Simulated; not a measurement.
# TmTl, PBE: a self-consistent calculation at fixed positions

Program: an electronic-structure code (development build), plane waves with its own PAW datasets. The cell matches entry 1527556 of the Crystallography Open Database, at 0.984 times its volume per atom.

## Input

Lengths are in Å, energies in eV and positions fractional. Keys for the starting density, mixing and convergence are left out.

```yaml
crystal:
  lattice:
    - [3.691568, 0.0, 0.0]
    - [0.0, 3.691568, 0.0]
    - [0.0, 0.0, 3.691568]
  atoms:
    - { symbol: Tm, position: [0.5, 0.5, 0.5] }
    - { symbol: Tl, position: [0.0, 0.0, 0.0] }
kpoints:
  mp_grid: { grid: [5, 5, 5], shift: [0.5, 0.5, 0.5] }
magnetization:
  spin_polarized: false
scf:
  occupations: { method: fermi_dirac }
  lower_state_search: "off"
hamiltonian:
  pseudopotentials: { kind: paw }
  xc: pbe
basis:
  ecutwfc: 420
```

## Result

- Free energy: -24356.3821 eV per cell, -12178.1910 eV per atom (its zero depends on the PAW datasets)
- Energy extrapolated to zero smearing: -24356.1999 eV per cell
- Valence electrons: 36
- k-points at the start of the run: 10
- Spin: not polarised

Electrons near each atom are the smooth valence density's integral over a sphere (radii in Å: Tm 1.40, Tl 1.40). The spheres may overlap, only waves up to 11 Å⁻¹ are summed, and the values aren't ionic charges.

| Atom | Electrons |
|---|---|
| Tm 1 | 20.92 |
| Tl 2 | 11.43 |

Long-wave Fourier components of the smooth valence density, as its integral over the cell times exp(-iG·r), in electrons:

| h k l | d, Å | Re | Im |
|---|---|---|---|
| 0 0 1 | 3.692 | -9.09 | 0.00 |
| 0 1 0 | 3.692 | -9.09 | 0.00 |
| 1 0 0 | 3.692 | -9.09 | 0.00 |
| 0 1 1 | 2.610 | 20.3 | 0.00 |
| 0 1 -1 | 2.610 | 20.3 | 0.00 |
| 1 0 1 | 2.610 | 20.3 | 0.00 |
| 1 0 -1 | 2.610 | 20.3 | 0.00 |
| 1 1 0 | 2.610 | 20.3 | 0.00 |
| 1 -1 0 | 2.610 | 20.3 | 0.00 |
| 1 1 1 | 2.131 | -8.28 | 0.00 |
| 1 1 -1 | 2.131 | -8.28 | 0.00 |
| 1 -1 1 | 2.131 | -8.28 | 0.00 |
| 1 -1 -1 | 2.131 | -8.28 | 0.00 |
| 0 0 2 | 1.846 | 13.9 | 0.00 |

This state isn't known to be the ground state.
